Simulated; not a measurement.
# SrS2Mn, r2SCANh: a self-consistent calculation at fixed positions

Program: an electronic-structure code (development build), plane waves with its own PAW datasets. The cell is a known structure type with other elements put in, at an estimated volume. It was generated, and needn't be a real material.

## Input

Lengths are in Å, energies in eV and positions fractional. Keys for the starting density, mixing and convergence are left out.

```yaml
crystal:
  lattice:
    - [3.47671299, 0.0, 0.0]
    - [-1.73835599, 3.01092765, 0.0]
    - [-1.73835599, 1.00364255, 8.08707133]
  atoms:
    - { symbol: Sr, position: [0.5, 0.5, 0.5] }
    - { symbol: S, position: [0.264, 0.736, 0.792] }
    - { symbol: S, position: [0.736, 0.264, 0.208] }
    - { symbol: Mn, position: [0.0, 0.0, 0.0], spin: 4.5 }
kpoints:
  mp_grid: { grid: [4, 4, 1], shift: [0, 0, 0] }
magnetization:
  spin_polarized: true
scf:
  occupations: { method: cold, width: 0.1907 }
hamiltonian:
  pseudopotentials: { kind: paw }
  xc: r2scanh
basis:
  ecutwfc: 500
```

## Result

The hybrid ran on the mesh above. Its free energy and density were then corrected to a 6×6×3 mesh, by adding the change that an r2SCAN run showed between the two meshes.

- Free energy: -9274.4313 eV per cell, -2318.6078 eV per atom (its zero depends on the PAW datasets)
- Valence electrons: 37
- k-points at the start of the run: 7
- Spin: collinear
- Total spin moment of the cell: about 4.8 μB

Electrons near each atom are the smooth valence density's integral over a sphere (radii in Å: Sr 1.40, S 1.32, Mn 1.40). The spheres may overlap, only waves up to 11 Å⁻¹ are summed, and the values aren't ionic charges. The spin moments are the program's own, from other spheres that don't overlap.

| Atom | Electrons | Spin moment, μB |
|---|---|---|
| Sr 1 | 8.07 | 0.01 |
| S 2 | 5.39 | 0.02 |
| S 3 | 5.39 | 0.02 |
| Mn 4 | 13.85 | 4.41 |

Long-wave Fourier components of the smooth valence density, as its integral over the cell times exp(-iG·r), in electrons:

| h k l | d, Å | Re | Im |
|---|---|---|---|
| 0 0 1 | 8.087 | 8.29 | 0.00 |
| 0 0 2 | 4.043 | 10.9 | 0.00 |
| 0 1 0 | 2.988 | 5.20 | 0.00 |
| 1 0 0 | 2.988 | 5.20 | 0.00 |
| 1 -1 -1 | 2.988 | 5.21 | 0.00 |
| 0 1 1 | 2.922 | 9.63 | 0.00 |
| 1 0 -1 | 2.922 | 9.63 | 0.00 |
| 1 -1 0 | 2.922 | 9.66 | 0.00 |
| 1 0 1 | 2.697 | 17.8 | 0.00 |
| 0 1 -1 | 2.697 | 17.8 | 0.00 |
| 1 -1 -2 | 2.697 | 17.8 | 0.00 |
| 0 0 3 | 2.696 | 2.68 | 0.00 |
| 1 0 -2 | 2.558 | 4.03 | 0.00 |
| 0 1 2 | 2.558 | 4.03 | 0.00 |

This state isn't known to be the ground state.
